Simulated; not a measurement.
# Sb2Cd2Br2S4Se, r2SCAN: a self-consistent calculation at fixed positions

Program: an electronic-structure code (development build), plane waves with its own PAW datasets. The cell is a crystal's, with a point defect. It was generated, and needn't be a real material.

## Input

Lengths are in Å, energies in eV and positions fractional. Keys for the starting density, mixing and convergence are left out.

```yaml
crystal:
  lattice:
    - [0.000697, 4.046747, -0.059453]
    - [6.657011, -2.022226, -0.016433]
    - [0.261522, 0.14612, -9.973539]
  atoms:
    - { symbol: Sb, position: [0.420719, 0.58524, 0.325201] }
    - { symbol: Sb, position: [0.650179, 0.436519, 0.684343] }
    - { symbol: Cd, position: [0.003828, 0.013431, 0.017703] }
    - { symbol: Cd, position: [0.003722, 0.971033, 0.492415] }
    - { symbol: Br, position: [0.3925, 0.706481, 0.930486] }
    - { symbol: Br, position: [0.549838, 0.268344, 0.056808] }
    - { symbol: S, position: [0.415727, 0.695854, 0.567502] }
    - { symbol: S, position: [0.627213, 0.252485, 0.426433] }
    - { symbol: S, position: [0.954222, 0.827109, 0.26558] }
    - { symbol: S, position: [0.090061, 0.15609, 0.729532] }
    - { symbol: Se, position: [0.233336, 0.230149, 0.270409] }
kpoints:
  mp_grid: { grid: [5, 3, 2], shift: [0.0, 0.5, 0.0] }
magnetization:
  spin_polarized: false
scf:
  occupations: { method: gaussian, width: 0.084 }
  lower_state_search: "off"
hamiltonian:
  pseudopotentials: { kind: paw }
  xc: r2scan
total_charge: 2
basis:
  ecutwfc: 500
```

## Result

- Free energy: -44237.4115 eV per cell, -4021.5829 eV per atom (its zero depends on the PAW datasets)
- Energy extrapolated to zero smearing: -44237.4028 eV per cell
- Valence electrons: 122
- k-points at the start of the run: 16
- Spin: not polarised

Electrons near each atom are the smooth valence density's integral over a sphere (radii in Å: Sb 1.40, Cd 1.40, Br 1.40, S 1.32, Se 1.40). The spheres may overlap, only waves up to 11 Å⁻¹ are summed, and the values aren't ionic charges.

| Atom | Electrons |
|---|---|
| Sb 1 | 13.03 |
| Sb 2 | 12.71 |
| Cd 3 | 18.51 |
| Cd 4 | 18.63 |
| Br 5 | 5.92 |
| Br 6 | 6.12 |
| S 7 | 5.25 |
| S 8 | 5.26 |
| S 9 | 5.34 |
| S 10 | 5.12 |
| Se 11 | 15.19 |

Long-wave Fourier components of the smooth valence density, as its integral over the cell times exp(-iG·r), in electrons:

| h k l | d, Å | Re | Im |
|---|---|---|---|
| 0 0 1 | 9.968 | -13.4 | -17.4 |
| 0 1 0 | 6.654 | 15.7 | -11.0 |
| 0 1 1 | 5.621 | 4.59 | -9.68 |
| 0 1 -1 | 5.451 | 11.9 | 2.23 |
| 0 0 2 | 4.984 | 9.27 | 2.81 |
| 0 1 2 | 4.054 | 28.7 | 11.0 |
| 0 1 -2 | 3.927 | 41.4 | 14.2 |
| 1 -1 0 | 3.871 | 50.7 | -3.86 |
| 1 0 0 | 3.870 | 10.7 | -11.2 |
| 1 0 1 | 3.654 | -13.5 | -2.78 |
| 1 -1 1 | 3.631 | 2.73 | -12.8 |
| 1 -1 -1 | 3.586 | -12.0 | 18.4 |
| 1 0 -1 | 3.563 | 21.5 | 0.59 |
| 0 2 0 | 3.327 | 13.1 | -4.89 |

This state isn't known to be the ground state.
